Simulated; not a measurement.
# NdBi2, r2SCAN: a self-consistent calculation at fixed positions

Program: an electronic-structure code (development build), plane waves with its own PAW datasets. The cell is a crystal's, with a point defect. It was generated, and needn't be a real material.

## Input

Lengths are in Å, energies in eV and positions fractional. Keys for the starting density, mixing and convergence are left out.

```yaml
crystal:
  lattice:
    - [-3.198652, 0.033964, 3.233514]
    - [3.18063, 0.011826, 3.215492]
    - [-0.022138, 6.487494, 0.04579]
  atoms:
    - { symbol: Nd, position: [0.984091, 0.003434, 0.973226] }
    - { symbol: Bi, position: [0.032415, 0.967425, 0.477944] }
    - { symbol: Bi, position: [0.520647, 0.513486, 0.985881] }
kpoints:
  mp_grid: { grid: [4, 4, 3], shift: [0.0, 0.5, 0.5] }
magnetization:
  spin_polarized: false
scf:
  occupations: { method: methfessel_paxton, width: 0.1874 }
hamiltonian:
  pseudopotentials: { kind: paw }
  xc: r2scan
basis:
  ecutwfc: 500
```

## Result

- Free energy: -32164.5724 eV per cell, -10721.5241 eV per atom (its zero depends on the PAW datasets)
- Energy extrapolated to zero smearing: -32164.5561 eV per cell
- Valence electrons: 44
- k-points at the start of the run: 24
- Spin: not polarised

Electrons near each atom are the smooth valence density's integral over a sphere (radii in Å: Nd 1.40, Bi 1.40). The spheres may overlap, only waves up to 11 Å⁻¹ are summed, and the values aren't ionic charges.

| Atom | Electrons |
|---|---|
| Nd 1 | 11.47 |
| Bi 2 | 12.72 |
| Bi 3 | 12.94 |

Long-wave Fourier components of the smooth valence density, as the integral over the cell of the density times exp(-iG·r), in electrons:

| h k l | d, Å | Re | Im |
|---|---|---|---|
| 0 0 1 | 6.487 | 11.5 | 1.29 |
| 1 0 0 | 4.548 | 9.29 | 0.18 |
| 0 1 0 | 4.522 | 9.27 | 2.99 |
| 1 0 1 | 3.750 | -11.4 | 3.21 |
| 0 1 1 | 3.719 | -10.6 | -2.06 |
| 0 1 -1 | 3.701 | -11.0 | -0.48 |
| 1 0 -1 | 3.698 | -10.3 | 4.75 |
| 0 0 2 | 3.243 | 23.3 | 6.16 |
| 1 1 0 | 3.224 | 23.9 | -1.24 |
| 1 -1 0 | 3.189 | 23.0 | -2.91 |
| 1 1 1 | 2.904 | 6.03 | -0.48 |
| 1 1 -1 | 2.871 | 5.82 | -1.77 |
| 1 -1 1 | 2.870 | 6.08 | 4.09 |
| 1 -1 -1 | 2.855 | 7.03 | 2.60 |

This state isn't known to be the ground state. Spin polarisation was switched off, and a magnetic state may lie much lower.
